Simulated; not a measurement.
# Dy4InBr4Ni2, r2SCAN: a self-consistent calculation at fixed positions

Program: an electronic-structure code (development build), plane waves with its own PAW datasets. The cell is a known structure type with other elements put in, then strained and with its atoms displaced. It was generated, and needn't be a real material.

## Input

Lengths are in Å, energies in eV and positions fractional. Keys for the starting density, mixing and convergence are left out.

```yaml
crystal:
  lattice:
    - [0.022134, 4.613486, -0.063114]
    - [8.160132, -2.266327, 0.170248]
    - [2.2517, 0.111173, -7.17227]
  atoms:
    - { symbol: Dy, position: [0.347507, 0.806291, 0.399516] }
    - { symbol: Dy, position: [0.563287, 0.18909, 0.609566] }
    - { symbol: Dy, position: [0.296149, 0.700199, 0.940528] }
    - { symbol: Dy, position: [0.625703, 0.29974, 0.030939] }
    - { symbol: In, position: [0.973223, 0.973059, 0.002709] }
    - { symbol: Br, position: [0.225575, 0.422848, 0.756392] }
    - { symbol: Br, position: [0.796464, 0.593132, 0.231041] }
    - { symbol: Br, position: [0.071933, 0.162609, 0.324671] }
    - { symbol: Br, position: [0.931556, 0.848679, 0.684012] }
    - { symbol: Ni, position: [0.177371, 0.434315, 0.31588] }
    - { symbol: Ni, position: [0.785998, 0.560332, 0.660489] }
kpoints:
  mp_grid: { grid: [4, 3, 3], shift: [0.0, 0.0, 0.0] }
magnetization:
  spin_polarized: false
scf:
  occupations: { method: fermi_dirac }
hamiltonian:
  pseudopotentials: { kind: paw }
  xc: r2scan
basis:
  ecutwfc: 500
```

## Result

- Free energy: -70932.8646 eV per cell, -6448.4422 eV per atom (its zero depends on the PAW datasets)
- Energy extrapolated to zero smearing: -70932.1193 eV per cell
- Valence electrons: 157
- k-points at the start of the run: 19
- Spin: not polarised

Electrons near each atom are the smooth valence density's integral over a sphere (radii in Å: Dy 1.40, In 1.40, Br 1.40, Ni 1.38). The spheres may overlap, only waves up to 11 Å⁻¹ are summed, and the values aren't ionic charges.

| Atom | Electrons |
|---|---|
| Dy 1 | 17.81 |
| Dy 2 | 17.81 |
| Dy 3 | 17.90 |
| Dy 4 | 17.84 |
| In 5 | 11.50 |
| Br 6 | 6.21 |
| Br 7 | 6.17 |
| Br 8 | 6.28 |
| Br 9 | 6.25 |
| Ni 10 | 17.65 |
| Ni 11 | 17.54 |

Long-wave Fourier components of the smooth valence density, as its integral over the cell times exp(-iG·r), in electrons:

| h k l | d, Å | Re | Im |
|---|---|---|---|
| 0 1 0 | 7.838 | -21.9 | 1.95 |
| 0 0 1 | 7.207 | -2.32 | 2.72 |
| 0 1 1 | 6.262 | -1.32 | 0.73 |
| 0 1 -1 | 4.685 | 5.84 | -0.17 |
| 1 0 0 | 4.426 | -8.36 | -8.06 |
| 1 -1 0 | 4.423 | -24.1 | -11.9 |
| 1 0 1 | 3.965 | -19.2 | -5.07 |
| 0 2 1 | 3.943 | 17.1 | 3.26 |
| 0 2 0 | 3.919 | -15.0 | 2.99 |
| 1 -1 -1 | 3.863 | -19.1 | 0.04 |
| 0 1 2 | 3.695 | -2.08 | 2.40 |
| 1 -1 1 | 3.683 | 32.5 | 2.77 |
| 1 0 -1 | 3.604 | 27.9 | 8.58 |
| 0 0 2 | 3.604 | 10.9 | 0.82 |

This state isn't known to be the ground state.
